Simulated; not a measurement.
# GdNi5, PBE: a self-consistent calculation at fixed positions

Program: an electronic-structure code (development build), plane waves with its own PAW datasets. The cell matches entry 1522365 of the Crystallography Open Database, at 0.963 times its volume per atom.

## Input

Lengths are in Å, energies in eV and positions fractional. Keys for the starting density, mixing and convergence are left out.

```yaml
crystal:
  lattice:
    - [4.83923471, 0.0, 0.0]
    - [-2.41961735, 4.19089577, 0.0]
    - [0.0, 0.0, 3.92076771]
  atoms:
    - { symbol: Gd, position: [0.0, 0.0, 0.0], spin: -4.79 }
    - { symbol: Ni, position: [0.5, 0.0, 0.5], spin: 3.0 }
    - { symbol: Ni, position: [0.5, 0.5, 0.5], spin: -3.0 }
    - { symbol: Ni, position: [0.0, 0.5, 0.5], spin: 3.0 }
    - { symbol: Ni, position: [0.3333, 0.6667, 0.0], spin: -3.0 }
    - { symbol: Ni, position: [0.6666, 0.3333, 0.0], spin: 3.0 }
kpoints:
  mp_grid: { grid: [4, 4, 5], shift: [0.0, 0.0, 0.0] }
magnetization:
  spin_polarized: true
scf:
  occupations: { method: fermi_dirac }
  lower_state_search: "off"
hamiltonian:
  pseudopotentials: { kind: paw }
  xc: pbe
basis:
  ecutwfc: 420
```

## Result

- Free energy: -38532.7886 eV per cell, -6422.1314 eV per atom (its zero depends on the PAW datasets)
- Valence electrons: 108
- Spin: collinear
- Total spin moment of the cell: about -6.4 μB

Electrons near each atom are the smooth valence density's integral over a sphere (radii in Å: Gd 1.40, Ni 1.38). The spheres may overlap, only waves up to 11 Å⁻¹ are summed, and the values aren't ionic charges. The spin moments are the program's own, from other spheres that don't overlap.

| Atom | Electrons | Spin moment, μB |
|---|---|---|
| Gd 1 | 15.85 | -6.93 |
| Ni 2 | 17.99 | 0.16 |
| Ni 3 | 17.99 | 0.16 |
| Ni 4 | 17.99 | 0.16 |
| Ni 5 | 17.99 | 0.13 |
| Ni 6 | 17.99 | 0.13 |

Long-wave Fourier components of the smooth valence density, as its integral over the cell times exp(-iG·r), in electrons:

| h k l | d, Å | Re | Im |
|---|---|---|---|
| 1 0 0 | 4.191 | -17.8 | 0.00 |
| 1 -1 0 | 4.191 | -17.8 | 0.00 |
| 0 1 0 | 4.191 | -17.8 | 0.00 |
| 0 0 1 | 3.921 | -2.40 | 0.00 |
| 1 0 1 | 2.863 | 9.99 | 0.00 |
| 1 0 -1 | 2.863 | 9.99 | 0.00 |
| 1 -1 1 | 2.863 | 9.99 | 0.00 |
| 1 -1 -1 | 2.863 | 9.99 | 0.00 |
| 0 1 1 | 2.863 | 9.99 | 0.00 |
| 0 1 -1 | 2.863 | 9.99 | 0.00 |
| 2 -1 0 | 2.420 | 20.3 | 0.02 |
| 1 1 0 | 2.420 | 20.3 | 0.01 |
| 1 -2 0 | 2.420 | 20.3 | 0.01 |
| 2 0 0 | 2.095 | 28.6 | -0.01 |

This state isn't known to be the ground state.
